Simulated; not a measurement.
# I2Li2O4H8, PBE: a self-consistent calculation at fixed positions

Program: an electronic-structure code (development build), plane waves with its own PAW datasets. The cell is strained, with displaced atoms. It was generated, and needn't be a real material.

## Input

Lengths are in Å, energies in eV and positions fractional. Keys for the starting density, mixing and convergence are left out.

```yaml
crystal:
  lattice:
    - [5.500199, -0.018372, 0.014106]
    - [2.672588, 6.347246, 0.018762]
    - [1.13899, 3.125139, 6.226711]
  atoms:
    - { symbol: I, position: [0.254163, 0.136891, 0.217212] }
    - { symbol: I, position: [0.750599, 0.869595, 0.776704] }
    - { symbol: Li, position: [0.298912, 0.407872, 0.479489] }
    - { symbol: Li, position: [0.704762, 0.58996, 0.522988] }
    - { symbol: O, position: [0.984402, 0.705265, 0.306629] }
    - { symbol: O, position: [0.016033, 0.293315, 0.689057] }
    - { symbol: O, position: [0.598304, 0.484383, 0.302505] }
    - { symbol: O, position: [0.394989, 0.517895, 0.693626] }
    - { symbol: H, position: [0.981188, 0.715634, 0.164954] }
    - { symbol: H, position: [0.021198, 0.289713, 0.830035] }
    - { symbol: H, position: [0.070991, 0.812123, 0.2849] }
    - { symbol: H, position: [0.92324, 0.187738, 0.712174] }
    - { symbol: H, position: [0.576614, 0.626938, 0.170284] }
    - { symbol: H, position: [0.434403, 0.374571, 0.826071] }
    - { symbol: H, position: [0.727244, 0.360288, 0.263701] }
    - { symbol: H, position: [0.27905, 0.635104, 0.736708] }
kpoints:
  mp_grid: { grid: [4, 3, 3], shift: [0.5, 0.0, 0.5] }
magnetization:
  spin_polarized: false
scf:
  occupations: { method: fermi_dirac }
  lower_state_search: "off"
hamiltonian:
  pseudopotentials: { kind: paw }
  xc: pbe
basis:
  ecutwfc: 420
```

## Result

- Free energy: -17839.4781 eV per cell, -1114.9674 eV per atom (its zero depends on the PAW datasets)
- Energy extrapolated to zero smearing: -17839.4781 eV per cell
- Valence electrons: 72
- k-points at the start of the run: 18
- Spin: not polarised

Electrons near each atom are the smooth valence density's integral over a sphere (radii in Å: I 1.40, Li 1.40, O 0.95, H 0.66). The spheres may overlap, only waves up to 11 Å⁻¹ are summed, and the values aren't ionic charges.

| Atom | Electrons |
|---|---|
| I 1 | 15.12 |
| I 2 | 15.12 |
| Li 3 | 3.06 |
| Li 4 | 3.03 |
| O 5 | 6.02 |
| O 6 | 5.99 |
| O 7 | 5.99 |
| O 8 | 6.03 |
| H 9 | 1.04 |
| H 10 | 0.99 |
| H 11 | 1.06 |
| H 12 | 1.02 |
| H 13 | 1.06 |
| H 14 | 1.06 |
| H 15 | 0.96 |
| H 16 | 1.06 |

Long-wave Fourier components of the smooth valence density, as its integral over the cell times exp(-iG·r), in electrons:

| h k l | d, Å | Re | Im |
|---|---|---|---|
| 0 0 1 | 6.218 | -6.30 | 0.05 |
| 0 1 0 | 5.673 | -0.69 | -0.36 |
| 0 1 1 | 5.646 | 1.59 | 0.24 |
| 1 0 0 | 5.075 | 1.68 | -0.13 |
| 1 1 0 | 4.700 | -14.2 | 0.85 |
| 1 1 1 | 4.606 | -17.0 | 0.33 |
| 1 0 -1 | 3.980 | 17.0 | -0.74 |
| 1 0 1 | 3.885 | -16.6 | 0.09 |
| 0 1 -1 | 3.482 | 17.3 | -0.66 |
| 0 1 2 | 3.463 | -17.0 | -0.31 |
| 1 2 1 | 3.331 | 0.24 | 0.16 |
| 1 -1 -1 | 3.274 | 30.2 | -0.36 |
| 1 -1 0 | 3.252 | 24.4 | 0.24 |
| 1 1 -1 | 3.242 | 5.83 | -0.54 |

This state isn't known to be the ground state.
